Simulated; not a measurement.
# SmGe2Pd2, a composed functional +U: a self-consistent calculation at fixed positions

Program: an electronic-structure code (development build), plane waves with its own PAW datasets. The cell is a known structure type with other elements put in, at an estimated volume. It was generated, and needn't be a real material.

## Input

Lengths are in Å, energies in eV and positions fractional. Keys for the starting density, mixing and convergence are left out.

```yaml
crystal:
  lattice:
    - [0.0, 4.429792, 0.0]
    - [4.429792, 0.0, 0.0]
    - [2.214896, 2.214896, -5.170555]
  atoms:
    - { symbol: Sm, position: [0.0, 0.0, 0.0] }
    - { symbol: Ge, position: [0.375, 0.375, 0.25] }
    - { symbol: Ge, position: [0.625, 0.625, 0.75] }
    - { symbol: Pd, position: [0.75, 0.25, 0.5] }
    - { symbol: Pd, position: [0.25, 0.75, 0.5] }
kpoints:
  mp_grid: { grid: [5, 5, 4], shift: [0.5, 0.5, 0.0] }
magnetization:
  spin_polarized: false
scf:
  occupations: { method: fermi_dirac }
hamiltonian:
  pseudopotentials: { kind: paw }
  xc: { exchange: pbe, correlation: lyp }
  hubbard:
    projectors: all-electron-ortho-atomic
    sites:
      - { species: Pd, l: d, u_eff: 3.49 }
      - { species: Sm, l: f, u_eff: 3.57 }
basis:
  ecutwfc: 420
```

## Result

- Free energy: -30763.2744 eV per cell, -6152.6549 eV per atom (its zero depends on the PAW datasets)
- Energy extrapolated to zero smearing: -30763.1938 eV per cell
- Valence electrons: 80
- k-points at the start of the run: 51 (the crystal's symmetry wasn't imposed)
- Spin: not polarised

Electrons near each atom are the smooth valence density's integral over a sphere (radii in Å: Sm 1.40, Ge 1.40, Pd 1.40). The spheres may overlap, only waves up to 11 Å⁻¹ are summed, and the values aren't ionic charges.

| Atom | Electrons |
|---|---|
| Sm 1 | 13.67 |
| Ge 2 | 13.03 |
| Ge 3 | 13.03 |
| Pd 4 | 17.45 |
| Pd 5 | 17.45 |

Eigenvalues of the Hubbard occupation matrices (for one spin):

- Sm 1 4f: 0.00 0.00 0.00 0.00 0.93 0.95 0.96
- Pd 4 4d: 0.93 0.93 0.93 0.96 0.96
- Pd 5 4d: 0.93 0.93 0.93 0.96 0.96

Long-wave Fourier components of the smooth valence density, as its integral over the cell times exp(-iG·r), in electrons:

| h k l | d, Å | Re | Im |
|---|---|---|---|
| 0 0 1 | 5.171 | -18.4 | 0.00 |
| 0 1 0 | 4.072 | -4.79 | 0.00 |
| 0 1 1 | 4.072 | -4.79 | 0.00 |
| 1 0 0 | 4.072 | -4.79 | 0.00 |
| 1 0 1 | 4.072 | -4.79 | 0.00 |
| 1 1 1 | 3.132 | 4.63 | 0.00 |
| 1 -1 0 | 3.132 | 4.62 | 0.00 |
| 0 1 2 | 2.720 | 20.8 | 0.00 |
| 0 1 -1 | 2.720 | 20.8 | 0.00 |
| 1 0 2 | 2.720 | 20.8 | 0.00 |
| 1 0 -1 | 2.720 | 20.8 | 0.00 |
| 1 1 0 | 2.679 | 29.1 | 0.00 |
| 1 1 2 | 2.679 | 29.1 | 0.00 |
| 1 -1 1 | 2.679 | 29.0 | 0.00 |

This state isn't known to be the ground state.
